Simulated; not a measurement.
# Ni12Hf4, PBE: a self-consistent calculation at fixed positions

Program: an electronic-structure code (development build), plane waves with its own PAW datasets. The cell is a known structure type with other elements put in, at an estimated volume. It was generated, and needn't be a real material.

## Input

Lengths are in Å, energies in eV and positions fractional. Keys for the starting density, mixing and convergence are left out.

```yaml
crystal:
  lattice:
    - [5.224485, 0.0, 0.0]
    - [-2.612242, 4.524537, 0.0]
    - [0.0, 0.0, 8.535674]
  atoms:
    - { symbol: Ni, position: [0.5, 0.0, 0.0] }
    - { symbol: Ni, position: [0.5, 0.5, 0.5] }
    - { symbol: Ni, position: [0.0, 0.5, 0.0] }
    - { symbol: Ni, position: [0.5, 0.0, 0.5] }
    - { symbol: Ni, position: [0.5, 0.5, 0.0] }
    - { symbol: Ni, position: [0.0, 0.5, 0.5] }
    - { symbol: Hf, position: [0.3333, 0.6667, 0.25] }
    - { symbol: Hf, position: [0.6666, 0.3333, 0.75] }
    - { symbol: Hf, position: [0.0, 0.0, 0.0] }
    - { symbol: Hf, position: [0.0, 0.0, 0.5] }
    - { symbol: Ni, position: [0.833, 0.666, 0.25] }
    - { symbol: Ni, position: [0.167, 0.833, 0.75] }
    - { symbol: Ni, position: [0.334, 0.167, 0.25] }
    - { symbol: Ni, position: [0.167, 0.334, 0.75] }
    - { symbol: Ni, position: [0.833, 0.167, 0.25] }
    - { symbol: Ni, position: [0.666, 0.833, 0.75] }
kpoints:
  mp_grid: { grid: [4, 4, 2], shift: [0.0, 0.0, 0.0] }
magnetization:
  spin_polarized: false
scf:
  occupations: { method: fermi_dirac, width: 0.1297 }
  lower_state_search: "off"
hamiltonian:
  pseudopotentials: { kind: paw }
  xc: pbe
basis:
  ecutwfc: 420
```

## Result

- Free energy: -132970.1421 eV per cell, -8310.6339 eV per atom (its zero depends on the PAW datasets)
- Energy extrapolated to zero smearing: -132970.0405 eV per cell
- Valence electrons: 320
- k-points at the start of the run: 14
- Spin: not polarised

Electrons near each atom are the smooth valence density's integral over a sphere (radii in Å: Ni 1.38, Hf 1.40). The spheres may overlap, only waves up to 11 Å⁻¹ are summed, and the values aren't ionic charges.

| Atom | Electrons |
|---|---|
| Ni 1 | 18.02 |
| Ni 2 | 18.02 |
| Ni 3 | 18.02 |
| Ni 4 | 18.02 |
| Ni 5 | 18.02 |
| Ni 6 | 18.02 |
| Hf 7 | 24.38 |
| Hf 8 | 24.38 |
| Hf 9 | 24.37 |
| Hf 10 | 24.37 |
| Ni 11 | 18.00 |
| Ni 12 | 18.00 |
| Ni 13 | 18.00 |
| Ni 14 | 18.00 |
| Ni 15 | 18.00 |
| Ni 16 | 18.00 |

Long-wave Fourier components of the smooth valence density, as its integral over the cell times exp(-iG·r), in electrons:

| h k l | d, Å | Re | Im |
|---|---|---|---|
| 0 1 0 | 4.524 | 5.41 | 0.00 |
| 1 0 0 | 4.524 | 5.40 | -0.01 |
| 1 -1 0 | 4.524 | 5.40 | -0.01 |
| 0 1 1 | 3.998 | 8.67 | 0.00 |
| 0 1 -1 | 3.998 | -8.67 | 0.00 |
| 1 0 1 | 3.998 | -8.67 | -0.01 |
| 1 0 -1 | 3.998 | 8.67 | 0.01 |
| 1 -1 1 | 3.998 | 8.67 | 0.01 |
| 1 -1 -1 | 3.998 | -8.67 | -0.01 |
| 0 1 2 | 3.105 | 11.9 | 0.00 |
| 0 1 -2 | 3.105 | 11.9 | 0.00 |
| 1 0 2 | 3.105 | 11.9 | 0.01 |
| 1 0 -2 | 3.105 | 11.9 | 0.01 |
| 1 -1 2 | 3.105 | 11.9 | 0.01 |

This state isn't known to be the ground state.
